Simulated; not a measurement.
# Bi3Cl4S4, r2SCAN: a self-consistent calculation at fixed positions

Program: an electronic-structure code (development build), plane waves with its own PAW datasets. The cell is a crystal's, with a point defect. It was generated, and needn't be a real material.

## Input

Lengths are in Å, energies in eV and positions fractional. Keys for the starting density, mixing and convergence are left out.

```yaml
crystal:
  lattice:
    - [7.571846, -0.061046, 0.112289]
    - [-0.07825, 10.086944, 0.098892]
    - [0.058332, 0.040078, 4.030752]
  atoms:
    - { symbol: Bi, position: [0.142186, 0.134977, 0.26265] }
    - { symbol: Bi, position: [0.634948, 0.363227, 0.247912] }
    - { symbol: Bi, position: [0.354289, 0.639178, 0.762454] }
    - { symbol: Cl, position: [0.5009, 0.785685, 0.251401] }
    - { symbol: Cl, position: [0.490498, 0.2169, 0.72991] }
    - { symbol: Cl, position: [0.003064, 0.710433, 0.260052] }
    - { symbol: Cl, position: [0.000299, 0.286153, 0.74633] }
    - { symbol: S, position: [0.762257, 0.040817, 0.249293] }
    - { symbol: S, position: [0.233926, 0.961373, 0.756297] }
    - { symbol: S, position: [0.271807, 0.455319, 0.250665] }
    - { symbol: S, position: [0.734909, 0.534673, 0.746125] }
kpoints:
  mp_grid: { grid: [3, 2, 5], shift: [0.0, 0.0, 0.0] }
magnetization:
  spin_polarized: false
scf:
  occupations: { method: fermi_dirac }
  lower_state_search: "off"
hamiltonian:
  pseudopotentials: { kind: paw }
  xc: r2scan
total_charge: -2
basis:
  ecutwfc: 500
```

## Result

- Free energy: -45183.3472 eV per cell, -4107.5770 eV per atom (its zero depends on the PAW datasets)
- Energy extrapolated to zero smearing: -45183.2538 eV per cell
- Valence electrons: 99
- k-points at the start of the run: 16
- Spin: not polarised

Electrons near each atom are the smooth valence density's integral over a sphere (radii in Å: Bi 1.40, Cl 1.28, S 1.32). The spheres may overlap, only waves up to 11 Å⁻¹ are summed, and the values aren't ionic charges.

| Atom | Electrons |
|---|---|
| Bi 1 | 12.63 |
| Bi 2 | 12.66 |
| Bi 3 | 12.57 |
| Cl 4 | 6.25 |
| Cl 5 | 6.30 |
| Cl 6 | 6.16 |
| Cl 7 | 6.29 |
| S 8 | 4.99 |
| S 9 | 5.21 |
| S 10 | 5.26 |
| S 11 | 5.21 |

Long-wave Fourier components of the smooth valence density, as its integral over the cell times exp(-iG·r), in electrons:

| h k l | d, Å | Re | Im |
|---|---|---|---|
| 0 1 0 | 10.085 | -8.98 | -10.6 |
| 1 0 0 | 7.569 | -8.57 | -11.2 |
| 1 -1 0 | 6.101 | 4.90 | -1.12 |
| 1 1 0 | 6.007 | 18.8 | -11.3 |
| 0 2 0 | 5.042 | -9.05 | -10.9 |
| 1 -2 0 | 4.228 | 17.3 | 9.30 |
| 1 2 0 | 4.165 | -14.9 | -5.63 |
| 0 0 1 | 4.029 | -0.88 | -10.0 |
| 2 0 0 | 3.784 | -1.55 | -9.22 |
| 0 1 1 | 3.768 | -8.22 | -4.66 |
| 0 1 -1 | 3.716 | 6.48 | 7.36 |
| 1 0 1 | 3.601 | 6.44 | -5.06 |
| 2 -1 0 | 3.562 | 19.7 | -6.75 |
| 2 1 0 | 3.524 | -18.2 | -4.92 |

This state isn't known to be the ground state.
